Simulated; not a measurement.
# SmNi5, r2SCAN: a self-consistent calculation at fixed positions

Program: an electronic-structure code (development build), plane waves with its own PAW datasets. The cell is a slab in vacuum. It was generated, and needn't be a real material.

## Input

Lengths are in Å, energies in eV and positions fractional. Keys for the starting density, mixing and convergence are left out.

```yaml
crystal:
  lattice:
    - [5.109115, 0.0, 0.0]
    - [0.141176, 4.037541, 0.0]
    - [0.0, 0.0, 20.45150455]
  atoms:
    - { symbol: Sm, position: [0.26459, 0.064612, 0.51788423] }
    - { symbol: Ni, position: [0.757059, 0.033919, 0.58438266] }
    - { symbol: Ni, position: [0.788327, 0.94575, 0.44174121] }
    - { symbol: Ni, position: [0.506687, 0.537066, 0.41679363] }
    - { symbol: Ni, position: [0.066314, 0.533439, 0.41561734] }
    - { symbol: Ni, position: [0.777607, 0.508062, 0.51089912] }
kpoints:
  mp_grid: { grid: [4, 5, 1], shift: [0.0, 0.5, 0.0] }
magnetization:
  spin_polarized: false
scf:
  occupations: { method: fermi_dirac }
hamiltonian:
  pseudopotentials: { kind: paw }
  xc: r2scan
efield:
  axis: 3
  dipole_correction: true
  amplitude: 0.004
basis:
  ecutwfc: 500
```

## Result

- Free energy: -37473.8337 eV per cell, -6245.6390 eV per atom (its zero depends on the PAW datasets)
- Energy extrapolated to zero smearing: -37473.5392 eV per cell
- Valence electrons: 106
- k-points at the start of the run: 11
- Spin: not polarised

Electrons near each atom are the smooth valence density's integral over a sphere (radii in Å: Sm 1.40, Ni 1.38). The spheres may overlap, only waves up to 11 Å⁻¹ are summed, and the values aren't ionic charges.

| Atom | Electrons |
|---|---|
| Sm 1 | 13.64 |
| Ni 2 | 17.28 |
| Ni 3 | 17.65 |
| Ni 4 | 17.49 |
| Ni 5 | 17.53 |
| Ni 6 | 17.65 |

Long-wave Fourier components of the smooth valence density, as its integral over the cell times exp(-iG·r), in electrons:

| h k l | d, Å | Re | Im |
|---|---|---|---|
| 0 0 1 | 20.451 | -96.4 | -12.4 |
| 0 0 2 | 10.226 | 70.9 | 21.2 |
| 0 0 3 | 6.817 | -36.8 | -24.0 |
| 0 0 4 | 5.113 | 3.79 | 20.4 |
| 1 0 0 | 5.106 | 4.89 | 29.7 |
| 1 0 1 | 4.954 | -9.89 | -27.6 |
| 1 0 -1 | 4.954 | 0.61 | -26.9 |
| 1 0 2 | 4.568 | 12.1 | 21.1 |
| 1 0 -2 | 4.568 | -4.18 | 19.7 |
| 0 0 5 | 4.090 | 20.2 | -11.6 |
| 1 0 3 | 4.087 | -10.2 | -12.1 |
| 1 0 -3 | 4.087 | 4.26 | -10.0 |
| 0 1 0 | 4.037 | -5.68 | 5.06 |
| 0 1 1 | 3.961 | 11.9 | 12.9 |

This state isn't known to be the ground state.
